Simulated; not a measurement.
# N2O2SC3H10, r2SCAN: a self-consistent calculation at fixed positions

Program: an electronic-structure code (development build), plane waves with its own PAW datasets. The system is an isolated atom, molecule or cluster in a periodic box.

## Input

Lengths are in Å, energies in eV and positions fractional. Keys for the starting density, mixing and convergence are left out.

```yaml
crystal:
  lattice:
    - [12.539847, 0.0, 0.0]
    - [0.0, 15.72922, 0.0]
    - [0.0, 0.0, 12.409589]
  atoms:
    - { symbol: "N", position: [0.628310254, 0.452485507, 0.584360895] }
    - { symbol: O, position: [0.552986743, 0.514157245, 0.564905077] }
    - { symbol: S, position: [0.629980169, 0.388146582, 0.468134654] }
    - { symbol: C, position: [0.501801074, 0.345504683, 0.480185113] }
    - { symbol: O, position: [0.41784492, 0.402300495, 0.431665587] }
    - { symbol: C, position: [0.599154099, 0.588864148, 0.541042064] }
    - { symbol: C, position: [0.517963801, 0.660542765, 0.52053066] }
    - { symbol: "N", position: [0.473798698, 0.652667484, 0.398134509] }
    - { symbol: H, position: [0.598841493, 0.422164433, 0.642974807] }
    - { symbol: H, position: [0.481353632, 0.331521625, 0.555774003] }
    - { symbol: H, position: [0.4956541, 0.281675503, 0.442284308] }
    - { symbol: H, position: [0.353316604, 0.372094113, 0.429994256] }
    - { symbol: H, position: [0.646683396, 0.583733329, 0.469945114] }
    - { symbol: H, position: [0.643433492, 0.615316857, 0.612790645] }
    - { symbol: H, position: [0.547493563, 0.718324497, 0.525255411] }
    - { symbol: H, position: [0.450807487, 0.657944475, 0.573062788] }
    - { symbol: H, position: [0.455666692, 0.591359423, 0.394945973] }
    - { symbol: H, position: [0.540394092, 0.655689191, 0.357025193] }
kpoints:
  mp_grid: { grid: [1, 1, 1], shift: [0.0, 0.0, 0.0] }
magnetization:
  spin_polarized: false
scf:
  occupations: { method: gaussian, width: 0.1886 }
  lower_state_search: "off"
hamiltonian:
  pseudopotentials: { kind: paw }
  xc: r2scan
basis:
  ecutwfc: 500
```

## Result

- Free energy: -3723.1979 eV per cell, -206.8443 eV per atom (its zero depends on the PAW datasets)
- Energy extrapolated to zero smearing: -3723.1979 eV per cell
- Valence electrons: 50
- k-points at the start of the run: 1
- Spin: not polarised

Electrons near each atom are the smooth valence density's integral over a sphere (radii in Å: N 1.02, O 0.95, S 1.32, C 1.06, H 0.66). The spheres may overlap, only waves up to 11 Å⁻¹ are summed, and the values aren't ionic charges.

| Atom | Electrons |
|---|---|
| N 1 | 5.55 |
| O 2 | 6.11 |
| S 3 | 5.81 |
| C 4 | 4.64 |
| O 5 | 5.93 |
| C 6 | 5.00 |
| C 7 | 4.64 |
| N 8 | 5.38 |
| H 9 | 1.12 |
| H 10 | 1.02 |
| H 11 | 0.86 |
| H 12 | 1.14 |
| H 13 | 0.92 |
| H 14 | 0.85 |
| H 15 | 1.04 |
| H 16 | 0.92 |
| H 17 | 1.02 |
| H 18 | 1.05 |

Long-wave Fourier components of the smooth valence density, as its integral over the cell times exp(-iG·r), in electrons:

| h k l | d, Å | Re | Im |
|---|---|---|---|
| 0 1 0 | 15.729 | -36.3 | -0.44 |
| 1 0 0 | 12.540 | -41.9 | 9.73 |
| 0 0 1 | 12.410 | -44.1 | -0.83 |
| 1 1 0 | 9.805 | 29.7 | -9.45 |
| 1 -1 0 | 9.805 | 30.0 | -7.57 |
| 0 1 1 | 9.742 | 31.6 | 0.03 |
| 0 1 -1 | 9.742 | 32.3 | 2.09 |
| 1 0 1 | 8.821 | 31.9 | -7.40 |
| 1 0 -1 | 8.821 | 41.9 | -10.0 |
| 0 2 0 | 7.865 | 8.09 | 2.73 |
| 1 1 1 | 7.694 | -21.7 | 8.25 |
| 1 1 -1 | 7.694 | -30.3 | 7.28 |
| 1 -1 1 | 7.694 | -22.2 | 7.69 |
| 1 -1 -1 | 7.694 | -30.9 | 6.97 |

This state isn't known to be the ground state.
